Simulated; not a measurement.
# DyH, PBE: a self-consistent calculation at fixed positions

Program: an electronic-structure code (development build), plane waves with its own PAW datasets. The cell is a known structure type with other elements put in, then strained and with its atoms displaced. It was generated, and needn't be a real material.

## Input

Lengths are in Å, energies in eV and positions fractional. Keys for the starting density, mixing and convergence are left out.

```yaml
crystal:
  lattice:
    - [-0.051979, 2.640117, 2.57924]
    - [2.487683, -0.025667, 2.552928]
    - [2.555749, 2.681871, -0.093733]
  atoms:
    - { symbol: Dy, position: [0.957047, 0.015642, 0.010462] }
    - { symbol: H, position: [0.478675, 0.616357, 0.474601] }
kpoints:
  mp_grid: { grid: [6, 6, 6], shift: [0.0, 0.0, 0.0] }
magnetization:
  spin_polarized: false
scf:
  occupations: { method: fermi_dirac }
  lower_state_search: "off"
hamiltonian:
  pseudopotentials: { kind: paw }
  xc: pbe
basis:
  ecutwfc: 420
```

## Result

- Free energy: -10618.3714 eV per cell, -5309.1857 eV per atom (its zero depends on the PAW datasets)
- Energy extrapolated to zero smearing: -10618.0002 eV per cell
- Valence electrons: 21
- k-points at the start of the run: 112
- Spin: not polarised

Electrons near each atom are the smooth valence density's integral over a sphere (radii in Å: Dy 1.40, H 0.66). The spheres may overlap, only waves up to 11 Å⁻¹ are summed, and the values aren't ionic charges.

| Atom | Electrons |
|---|---|
| Dy 1 | 17.91 |
| H 2 | 0.61 |

Long-wave Fourier components of the smooth valence density, as its integral over the cell times exp(-iG·r), in electrons:

| h k l | d, Å | Re | Im |
|---|---|---|---|
| 0 0 1 | 3.092 | 12.2 | -0.98 |
| 1 0 0 | 3.029 | 11.6 | 3.32 |
| 0 1 0 | 2.984 | 12.1 | -0.74 |
| 1 1 1 | 2.947 | 11.8 | 1.65 |
| 1 0 1 | 2.673 | 12.0 | 2.55 |
| 1 1 0 | 2.610 | 11.8 | 1.56 |
| 0 1 1 | 2.546 | 11.6 | -2.17 |
| 0 1 -1 | 1.892 | 8.39 | -0.57 |
| 1 0 -1 | 1.866 | 7.93 | 2.62 |
| 1 1 2 | 1.848 | 8.24 | 0.21 |
| 2 1 1 | 1.844 | 7.67 | 2.77 |
| 1 -1 0 | 1.839 | 7.54 | 3.10 |
| 1 2 1 | 1.782 | 7.60 | -0.26 |
| 1 0 2 | 1.622 | 6.09 | 0.76 |

This state isn't known to be the ground state.
